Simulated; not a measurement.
# N4Si2S12, PBE: a self-consistent calculation at fixed positions

Program: an electronic-structure code (development build), plane waves with its own PAW datasets. The cell is disordered. It was generated, and needn't be a real material.

## Input

Lengths are in Å, energies in eV and positions fractional. Keys for the starting density, mixing and convergence are left out.

```yaml
crystal:
  lattice:
    - [8.296931, -0.303264, 1.400297]
    - [1.21038, 9.000499, 0.277657]
    - [-1.506182, -0.66577, 6.506021]
  atoms:
    - { symbol: "N", position: [0.738598, 0.321412, 0.71258] }
    - { symbol: "N", position: [0.661597, 0.257769, 0.061614] }
    - { symbol: "N", position: [0.762875, 0.526437, 0.011983] }
    - { symbol: "N", position: [0.142056, 0.22091, 0.42094] }
    - { symbol: Si, position: [0.871741, 0.702995, 0.722793] }
    - { symbol: Si, position: [0.576554, 0.887221, 0.939486] }
    - { symbol: S, position: [0.228893, 0.925349, 0.706937] }
    - { symbol: S, position: [0.525665, 0.57734, 0.703055] }
    - { symbol: S, position: [0.0502, 0.342558, 0.902565] }
    - { symbol: S, position: [0.339612, 0.152461, 0.084844] }
    - { symbol: S, position: [0.877525, 0.046896, 0.820442] }
    - { symbol: S, position: [0.627636, 0.743571, 0.349614] }
    - { symbol: S, position: [0.869511, 0.056884, 0.292528] }
    - { symbol: S, position: [0.126396, 0.773807, 0.276635] }
    - { symbol: S, position: [0.425954, 0.470914, 0.248072] }
    - { symbol: S, position: [0.863237, 0.428588, 0.38125] }
    - { symbol: S, position: [0.182896, 0.524637, 0.585575] }
    - { symbol: S, position: [0.501915, 0.117997, 0.605135] }
kpoints:
  mp_grid: { grid: [2, 2, 3], shift: [0.0, 0.5, 0.5] }
magnetization:
  spin_polarized: false
scf:
  occupations: { method: fermi_dirac }
  lower_state_search: "off"
hamiltonian:
  pseudopotentials: { kind: paw }
  xc: pbe
total_charge: -2
basis:
  ecutwfc: 420
```

## Result

- Free energy: -13584.9402 eV per cell, -754.7189 eV per atom (its zero depends on the PAW datasets)
- Energy extrapolated to zero smearing: -13584.5273 eV per cell
- Valence electrons: 102
- k-points at the start of the run: 6
- Spin: not polarised

Electrons near each atom are the smooth valence density's integral over a sphere (radii in Å: N 1.02, Si 1.40, S 1.32). The spheres may overlap, only waves up to 11 Å⁻¹ are summed, and the values aren't ionic charges.

| Atom | Electrons |
|---|---|
| N 1 | 4.05 |
| N 2 | 4.05 |
| N 3 | 4.08 |
| N 4 | 4.04 |
| Si 5 | 2.45 |
| Si 6 | 2.45 |
| S 7 | 4.79 |
| S 8 | 4.80 |
| S 9 | 4.75 |
| S 10 | 4.76 |
| S 11 | 4.78 |
| S 12 | 4.83 |
| S 13 | 4.73 |
| S 14 | 4.80 |
| S 15 | 4.75 |
| S 16 | 4.73 |
| S 17 | 4.76 |
| S 18 | 4.78 |

Long-wave Fourier components of the smooth valence density, as its integral over the cell times exp(-iG·r), in electrons:

| h k l | d, Å | Re | Im |
|---|---|---|---|
| 0 1 0 | 9.000 | -5.08 | -10.5 |
| 1 0 0 | 8.368 | 0.59 | 7.41 |
| 0 0 1 | 6.671 | -3.40 | 1.90 |
| 1 1 0 | 6.444 | 3.99 | -6.95 |
| 1 -1 0 | 5.855 | -0.49 | -1.60 |
| 0 1 -1 | 5.617 | 1.52 | -7.39 |
| 1 0 -1 | 5.340 | -0.54 | 7.44 |
| 0 1 1 | 5.135 | 2.92 | -3.46 |
| 1 0 1 | 5.101 | -3.56 | 6.55 |
| 1 1 -1 | 4.894 | -2.61 | -1.86 |
| 0 2 0 | 4.500 | 2.78 | -3.23 |
| 1 -1 1 | 4.463 | 0.25 | -11.2 |
| 1 1 1 | 4.413 | 3.25 | -0.56 |
| 1 -1 -1 | 4.341 | -0.51 | 1.39 |

This state isn't known to be the ground state.
